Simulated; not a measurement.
# I2Sn2O6, r2SCAN: a self-consistent calculation at fixed positions

Program: an electronic-structure code (development build), plane waves with its own PAW datasets. The cell is a known structure type with other elements put in, at an estimated volume. It was generated, and needn't be a real material.

## Input

Lengths are in Å, energies in eV and positions fractional. Keys for the starting density, mixing and convergence are left out.

```yaml
crystal:
  lattice:
    - [0.0, -3.473472, 5.067569]
    - [2.867716, -1.959896, -5.067569]
    - [3.713349, 1.959896, 5.067569]
  atoms:
    - { symbol: I, position: [0.6383, 0.3617, 0.0851] }
    - { symbol: I, position: [0.3617, 0.6383, 0.9149] }
    - { symbol: Sn, position: [0.8488, 0.1512, 0.4536] }
    - { symbol: Sn, position: [0.1512, 0.8488, 0.5464] }
    - { symbol: O, position: [0.04, 0.557, 0.744] }
    - { symbol: O, position: [0.443, 0.227, 0.744] }
    - { symbol: O, position: [0.773, 0.96, 0.744] }
    - { symbol: O, position: [0.96, 0.443, 0.256] }
    - { symbol: O, position: [0.557, 0.773, 0.256] }
    - { symbol: O, position: [0.227, 0.04, 0.256] }
kpoints:
  mp_grid: { grid: [4, 4, 3], shift: [0.0, 0.0, 0.5] }
magnetization:
  spin_polarized: false
scf:
  occupations: { method: fermi_dirac, width: 0.0321 }
  lower_state_search: "off"
hamiltonian:
  pseudopotentials: { kind: paw }
  xc: r2scan
basis:
  ecutwfc: 500
```

## Result

- Free energy: -30530.2125 eV per cell, -3053.0213 eV per atom (its zero depends on the PAW datasets)
- Energy extrapolated to zero smearing: -30530.2023 eV per cell
- Valence electrons: 98
- k-points at the start of the run: 26
- Spin: not polarised

Electrons near each atom are the smooth valence density's integral over a sphere (radii in Å: I 1.40, Sn 1.40, O 0.95). The spheres may overlap, only waves up to 11 Å⁻¹ are summed, and the values aren't ionic charges.

| Atom | Electrons |
|---|---|
| I 1 | 14.69 |
| I 2 | 14.69 |
| Sn 3 | 11.87 |
| Sn 4 | 11.87 |
| O 5 | 5.46 |
| O 6 | 5.46 |
| O 7 | 5.46 |
| O 8 | 5.46 |
| O 9 | 5.46 |
| O 10 | 5.46 |

Long-wave Fourier components of the smooth valence density, as its integral over the cell times exp(-iG·r), in electrons:

| h k l | d, Å | Re | Im |
|---|---|---|---|
| 0 0 1 | 5.543 | 1.15 | 0.00 |
| 1 0 0 | 5.068 | -2.86 | 0.00 |
| 0 1 0 | 5.068 | -2.86 | 0.00 |
| 1 -1 1 | 5.068 | -2.86 | 0.00 |
| 1 0 1 | 4.482 | -15.2 | 0.00 |
| 0 1 -1 | 4.482 | -15.2 | 0.00 |
| 1 -1 0 | 4.482 | -15.2 | 0.00 |
| 1 -1 2 | 3.276 | -30.0 | 0.00 |
| 0 1 1 | 3.276 | -30.0 | 0.00 |
| 1 0 -1 | 3.276 | -30.1 | 0.00 |
| 1 1 0 | 3.072 | 24.0 | 0.00 |
| 2 -1 1 | 3.072 | 24.0 | 0.00 |
| 1 -2 1 | 3.072 | 24.0 | 0.00 |
| 1 0 2 | 2.820 | 6.07 | 0.00 |

This state isn't known to be the ground state.
